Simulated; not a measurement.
# Cd2I2, r2SCAN0: a self-consistent calculation at fixed positions

Program: an electronic-structure code (development build), plane waves with its own PAW datasets. The cell is a known structure type with other elements put in, at an estimated volume. It was generated, and needn't be a real material.

## Input

Lengths are in Å, energies in eV and positions fractional. Keys for the starting density, mixing and convergence are left out.

```yaml
crystal:
  lattice:
    - [4.749434, 0.0, 0.0]
    - [-2.374717, 4.113132, 0.0]
    - [0.0, 0.0, 7.753728]
  atoms:
    - { symbol: Cd, position: [0.33333, 0.66667, 0.0] }
    - { symbol: Cd, position: [0.66666, 0.33333, 0.5] }
    - { symbol: I, position: [0.33333, 0.66667, 0.385] }
    - { symbol: I, position: [0.66666, 0.33333, 0.885] }
kpoints:
  mp_grid: { grid: [3, 3, 1], shift: [0, 0, 0] }
magnetization:
  spin_polarized: false
scf:
  occupations: { method: cold, width: 0.038 }
hamiltonian:
  pseudopotentials: { kind: paw }
  xc: r2scan0
basis:
  ecutwfc: 500
```

## Result

The hybrid ran on the mesh above. Its free energy and density were then corrected to a 5×5×3 mesh, by adding the change that an r2SCAN run showed between the two meshes.

- Free energy: -31591.4203 eV per cell, -7897.8551 eV per atom (its zero depends on the PAW datasets)
- Valence electrons: 74
- k-points at the start of the run: 3
- Spin: not polarised

Electrons near each atom are the smooth valence density's integral over a sphere (radii in Å: Cd 1.40, I 1.40). The spheres may overlap, only waves up to 11 Å⁻¹ are summed, and the values aren't ionic charges.

| Atom | Electrons |
|---|---|
| Cd 1 | 18.69 |
| Cd 2 | 18.69 |
| I 3 | 15.13 |
| I 4 | 15.13 |

Long-wave Fourier components of the smooth valence density, as its integral over the cell times exp(-iG·r), in electrons:

| h k l | d, Å | Re | Im |
|---|---|---|---|
| 1 0 0 | 4.113 | -28.5 | 0.00 |
| 1 -1 0 | 4.113 | -28.5 | 0.00 |
| 0 1 0 | 4.113 | -28.5 | 0.00 |
| 0 0 2 | 3.877 | 34.0 | 24.1 |
| 1 0 1 | 3.634 | -13.4 | -10.9 |
| 1 0 -1 | 3.634 | 13.4 | -10.9 |
| 1 -1 1 | 3.634 | 13.4 | 10.9 |
| 1 -1 -1 | 3.634 | -13.4 | 10.9 |
| 0 1 1 | 3.634 | 13.4 | 10.9 |
| 0 1 -1 | 3.634 | -13.4 | 10.9 |
| 0 1 2 | 2.821 | -14.1 | -9.47 |
| 0 1 -2 | 2.821 | -14.1 | 9.47 |
| 1 0 2 | 2.821 | -14.1 | -9.47 |
| 1 0 -2 | 2.821 | -14.1 | 9.47 |

This state isn't known to be the ground state.
